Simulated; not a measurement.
# Mn2Ir2, PBE: a self-consistent calculation at fixed positions

Program: an electronic-structure code (development build), plane waves with its own PAW datasets. The cell is a known structure type with other elements put in, at an estimated volume. It was generated, and needn't be a real material.

## Input

Lengths are in Å, energies in eV and positions fractional. Keys for the starting density, mixing and convergence are left out.

```yaml
crystal:
  lattice:
    - [6.31055, 0.0, 0.0]
    - [0.0, 3.155275, 0.0]
    - [0.0, 0.0, 3.155275]
  atoms:
    - { symbol: Mn, position: [0.25, 0.5, 0.5], spin: 2.73, spin_axis: [0.91955, 0.39239, -0.02138] }
    - { symbol: Ir, position: [0.0, 0.0, 0.0] }
    - { symbol: Mn, position: [0.75, 0.5, 0.5], spin: 2.73, spin_axis: [0.86224, 0.32667, -0.38708] }
    - { symbol: Ir, position: [0.5, 0.0, 0.0] }
kpoints:
  mp_grid: { grid: [3, 6, 6], shift: [0.0, 0.0, 0.0] }
magnetization:
  noncollinear: true
  spin_orbit: false
scf:
  occupations: { method: cold, width: 0.0707 }
hamiltonian:
  pseudopotentials: { kind: paw }
  xc: pbe
basis:
  ecutwfc: 420
```

## Result

The moments were held by a constraint that the input above leaves out: spin_locking {"lock_directions": true}.

- Free energy: -31668.2508 eV per cell, -7917.0627 eV per atom (its zero depends on the PAW datasets)
- Energy extrapolated to zero smearing: -31668.2527 eV per cell
- Valence electrons: 64
- k-points at the start of the run: 20
- Spin: spinor wavefunctions
- Total spin moment of the cell: about (7.2, 2.9, -1.6) μB

Electrons near each atom are the smooth valence density's integral over a sphere (radii in Å: Mn 1.40, Ir 1.40). The spheres may overlap, only waves up to 11 Å⁻¹ are summed, and the values aren't ionic charges. The spin moments are the program's own, under a smooth weight round each atom that overlaps its neighbours', so an atom can show some of a neighbour's spin and they needn't add up to the total.

| Atom | Electrons | Spin moment (x, y, z), μB |
|---|---|---|
| Mn 1 | 14.34 | 3.07, 1.31, -0.08 |
| Ir 2 | 15.80 | 0.36, 0.14, -0.08 |
| Mn 3 | 14.34 | 2.88, 1.09, -1.28 |
| Ir 4 | 15.80 | 0.36, 0.14, -0.08 |

Long-wave Fourier components of the smooth valence density, as the integral over the cell of the density times exp(-iG·r), in electrons:

| h k l | d, Å | Re | Im |
|---|---|---|---|
| 0 0 1 | 3.155 | -0.50 | 0.00 |
| 0 1 0 | 3.155 | -0.50 | 0.00 |
| 2 0 0 | 3.155 | -0.50 | 0.00 |
| 0 1 1 | 2.231 | 30.2 | 0.00 |
| 0 1 -1 | 2.231 | 30.2 | 0.00 |
| 2 0 1 | 2.231 | 30.2 | 0.00 |
| 2 0 -1 | 2.231 | 30.2 | 0.00 |
| 2 1 0 | 2.231 | 30.2 | 0.00 |
| 2 -1 0 | 2.231 | 30.2 | 0.00 |
| 2 1 1 | 1.822 | -4.14 | 0.00 |
| 2 1 -1 | 1.822 | -4.14 | 0.00 |
| 2 -1 1 | 1.822 | -4.14 | 0.00 |
| 2 -1 -1 | 1.822 | -4.14 | 0.00 |
| 0 0 2 | 1.578 | 17.9 | 0.00 |
